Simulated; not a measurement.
# Ba3Zn3O6, r2SCAN: a self-consistent calculation at fixed positions

Program: an electronic-structure code (development build), plane waves with its own PAW datasets. The cell matches entry 2310968 of the Crystallography Open Database, at 0.970 times its volume per atom.

## Input

Lengths are in Å, energies in eV and positions fractional. Keys for the starting density, mixing and convergence are left out.

```yaml
crystal:
  lattice:
    - [2.933777, 5.081448, 0.0]
    - [-2.933777, 5.081448, 0.0]
    - [0.0, 0.0, 6.639731]
  atoms:
    - { symbol: Ba, position: [0.65, 0.35, 0.8333] }
    - { symbol: Ba, position: [0.0, 0.65, 0.16663] }
    - { symbol: Ba, position: [0.35, 0.0, 0.49997] }
    - { symbol: Zn, position: [0.5, 0.5, 0.3333] }
    - { symbol: Zn, position: [0.0, 0.5, 0.66663] }
    - { symbol: Zn, position: [0.5, 0.0, 0.99997] }
    - { symbol: O, position: [0.41, 0.78, 0.15] }
    - { symbol: O, position: [0.81, 0.41, 0.48333] }
    - { symbol: O, position: [0.78, 0.81, 0.81667] }
    - { symbol: O, position: [0.19, 0.22, 0.85] }
    - { symbol: O, position: [0.22, 0.59, 0.51667] }
    - { symbol: O, position: [0.59, 0.19, 0.18333] }
kpoints:
  mp_grid: { grid: [4, 4, 3], shift: [0.0, 0.0, 0.5] }
magnetization:
  spin_polarized: false
scf:
  occupations: { method: fermi_dirac, width: 0.0571 }
  lower_state_search: "off"
hamiltonian:
  pseudopotentials: { kind: paw }
  xc: r2scan
basis:
  ecutwfc: 500
```

## Result

- Free energy: -31290.7490 eV per cell, -2607.5624 eV per atom (its zero depends on the PAW datasets)
- Energy extrapolated to zero smearing: -31290.7490 eV per cell
- Valence electrons: 102
- k-points at the start of the run: 10
- Spin: not polarised

Electrons near each atom are the smooth valence density's integral over a sphere (radii in Å: Ba 1.40, Zn 1.40, O 0.95). The spheres may overlap, only waves up to 11 Å⁻¹ are summed, and the values aren't ionic charges.

| Atom | Electrons |
|---|---|
| Ba 1 | 7.41 |
| Ba 2 | 7.41 |
| Ba 3 | 7.41 |
| Zn 4 | 12.48 |
| Zn 5 | 12.48 |
| Zn 6 | 12.48 |
| O 7 | 5.73 |
| O 8 | 5.73 |
| O 9 | 5.73 |
| O 10 | 5.73 |
| O 11 | 5.73 |
| O 12 | 5.73 |

Long-wave Fourier components of the smooth valence density, as its integral over the cell times exp(-iG·r), in electrons:

| h k l | d, Å | Re | Im |
|---|---|---|---|
| 1 1 0 | 5.081 | -14.7 | 0.00 |
| 0 1 0 | 5.081 | -14.7 | 0.00 |
| 1 0 0 | 5.081 | -14.7 | 0.00 |
| 1 1 1 | 4.035 | -8.15 | -14.1 |
| 1 1 -1 | 4.035 | -14.4 | 24.9 |
| 0 1 1 | 4.035 | 28.8 | 0.00 |
| 0 1 -1 | 4.035 | 16.3 | 0.00 |
| 1 0 1 | 4.035 | -14.4 | 24.9 |
| 1 0 -1 | 4.035 | -8.15 | -14.1 |
| 1 2 0 | 2.934 | -17.8 | -5.47 |
| 2 1 0 | 2.934 | -17.8 | 5.47 |
| 1 -1 0 | 2.934 | -17.8 | -5.47 |
| 0 1 2 | 2.779 | 18.2 | 0.01 |
| 0 1 -2 | 2.779 | 3.74 | -0.01 |

This state isn't known to be the ground state.
